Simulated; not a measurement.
# Sb2Rh2Mn2, PBE: a self-consistent calculation at fixed positions

Program: an electronic-structure code (development build), plane waves with its own PAW datasets. The cell is strained, with displaced atoms. It was generated, and needn't be a real material.

## Input

Lengths are in Å, energies in eV and positions fractional. Keys for the starting density, mixing and convergence are left out.

```yaml
crystal:
  lattice:
    - [-3.084742, 0.010168, 3.126406]
    - [3.035433, 0.005654, 3.077096]
    - [-0.004514, 6.201808, 0.015822]
  atoms:
    - { symbol: Sb, position: [0.990759, 0.98012, 0.006696] }
    - { symbol: Sb, position: [0.498848, 0.52408, 0.486116] }
    - { symbol: Rh, position: [0.007848, 0.485785, 0.218024] }
    - { symbol: Rh, position: [0.564455, 0.989885, 0.7592] }
    - { symbol: Mn, position: [0.977702, 0.083904, 0.528824] }
    - { symbol: Mn, position: [0.40832, 0.455758, 0.98125] }
kpoints:
  mp_grid: { grid: [4, 4, 3], shift: [0.0, 0.5, 0.5] }
magnetization:
  spin_polarized: false
scf:
  occupations: { method: fermi_dirac }
  lower_state_search: "off"
hamiltonian:
  pseudopotentials: { kind: paw }
  xc: pbe
basis:
  ecutwfc: 420
```

## Result

- Free energy: -33569.6656 eV per cell, -5594.9443 eV per atom (its zero depends on the PAW datasets)
- Energy extrapolated to zero smearing: -33569.4309 eV per cell
- Valence electrons: 94
- k-points at the start of the run: 24
- Spin: not polarised

Electrons near each atom are the smooth valence density's integral over a sphere (radii in Å: Sb 1.40, Rh 1.40, Mn 1.40). The spheres may overlap, only waves up to 11 Å⁻¹ are summed, and the values aren't ionic charges.

| Atom | Electrons |
|---|---|
| Sb 1 | 13.37 |
| Sb 2 | 13.11 |
| Rh 3 | 16.53 |
| Rh 4 | 16.50 |
| Mn 5 | 14.33 |
| Mn 6 | 14.46 |

Long-wave Fourier components of the smooth valence density, as its integral over the cell times exp(-iG·r), in electrons:

| h k l | d, Å | Re | Im |
|---|---|---|---|
| 0 0 1 | 6.202 | 4.08 | 2.66 |
| 1 0 0 | 4.392 | 2.97 | 0.25 |
| 0 1 0 | 4.322 | -1.15 | -6.87 |
| 1 0 1 | 3.592 | -3.70 | -28.7 |
| 1 0 -1 | 3.576 | 6.21 | 14.7 |
| 0 1 1 | 3.550 | -2.68 | 26.9 |
| 0 1 -1 | 3.542 | -2.17 | -22.6 |
| 1 1 0 | 3.101 | 13.3 | 7.66 |
| 0 0 2 | 3.101 | 17.1 | -3.54 |
| 1 -1 0 | 3.060 | 15.6 | 16.9 |
| 1 1 1 | 2.780 | -9.15 | 15.6 |
| 1 1 -1 | 2.768 | -1.17 | 12.1 |
| 1 -1 1 | 2.745 | -5.07 | -2.18 |
| 1 -1 -1 | 2.743 | 3.88 | -6.67 |

This state isn't known to be the ground state.
